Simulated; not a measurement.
# Se4Ga, r2SCAN: a self-consistent calculation at fixed positions

Program: an electronic-structure code (development build), plane waves with its own PAW datasets. The system is an isolated atom, molecule or cluster in a periodic box.

## Input

Lengths are in Å, energies in eV and positions fractional. Keys for the starting density, mixing and convergence are left out.

```yaml
crystal:
  lattice:
    - [14.686272, 0.0, 0.0]
    - [0.0, 14.827824, 0.0]
    - [0.0, 0.0, 14.88583]
  atoms:
    - { symbol: Se, position: [0.579884945, 0.376845585, 0.624622879] }
    - { symbol: Se, position: [0.619522239, 0.463987028, 0.375377121] }
    - { symbol: Se, position: [0.380477761, 0.418583789, 0.464775105] }
    - { symbol: Se, position: [0.509719448, 0.623154415, 0.553208599] }
    - { symbol: Ga, position: [0.518930501, 0.466726041, 0.50829139] }
kpoints:
  mp_grid: { grid: [1, 1, 1], shift: [0.0, 0.0, 0.0] }
magnetization:
  spin_polarized: false
scf:
  occupations: { method: fermi_dirac, width: 0.0719 }
  lower_state_search: "off"
hamiltonian:
  pseudopotentials: { kind: paw }
  xc: r2scan
total_charge: 1
basis:
  ecutwfc: 500
```

## Result

- Free energy: -25690.1095 eV per cell, -5138.0219 eV per atom (its zero depends on the PAW datasets)
- Energy extrapolated to zero smearing: -25689.9216 eV per cell
- Valence electrons: 76
- k-points at the start of the run: 1
- Spin: not polarised

Electrons near each atom are the smooth valence density's integral over a sphere (radii in Å: Se 1.40, Ga 1.40). The spheres may overlap, only waves up to 11 Å⁻¹ are summed, and the values aren't ionic charges.

| Atom | Electrons |
|---|---|
| Se 1 | 14.60 |
| Se 2 | 14.55 |
| Se 3 | 14.68 |
| Se 4 | 14.57 |
| Ga 5 | 12.32 |

Long-wave Fourier components of the smooth valence density, as its integral over the cell times exp(-iG·r), in electrons:

| h k l | d, Å | Re | Im |
|---|---|---|---|
| 0 0 1 | 14.886 | -64.4 | 2.34 |
| 0 1 0 | 14.828 | -63.2 | -13.7 |
| 1 0 0 | 14.686 | -64.3 | 9.88 |
| 0 1 1 | 10.505 | 53.8 | 11.2 |
| 0 1 -1 | 10.505 | 53.5 | 8.29 |
| 1 0 1 | 10.455 | 54.4 | -9.50 |
| 1 0 -1 | 10.455 | 55.4 | -0.06 |
| 1 1 0 | 10.434 | 55.1 | 0.83 |
| 1 -1 0 | 10.434 | 51.0 | -17.6 |
| 1 1 1 | 8.544 | -46.9 | 1.87 |
| 1 1 -1 | 8.544 | -44.1 | -6.02 |
| 1 -1 1 | 8.544 | -46.3 | 8.50 |
| 1 -1 -1 | 8.544 | -44.6 | 11.9 |
| 0 0 2 | 7.443 | 37.0 | -4.06 |

This state isn't known to be the ground state.
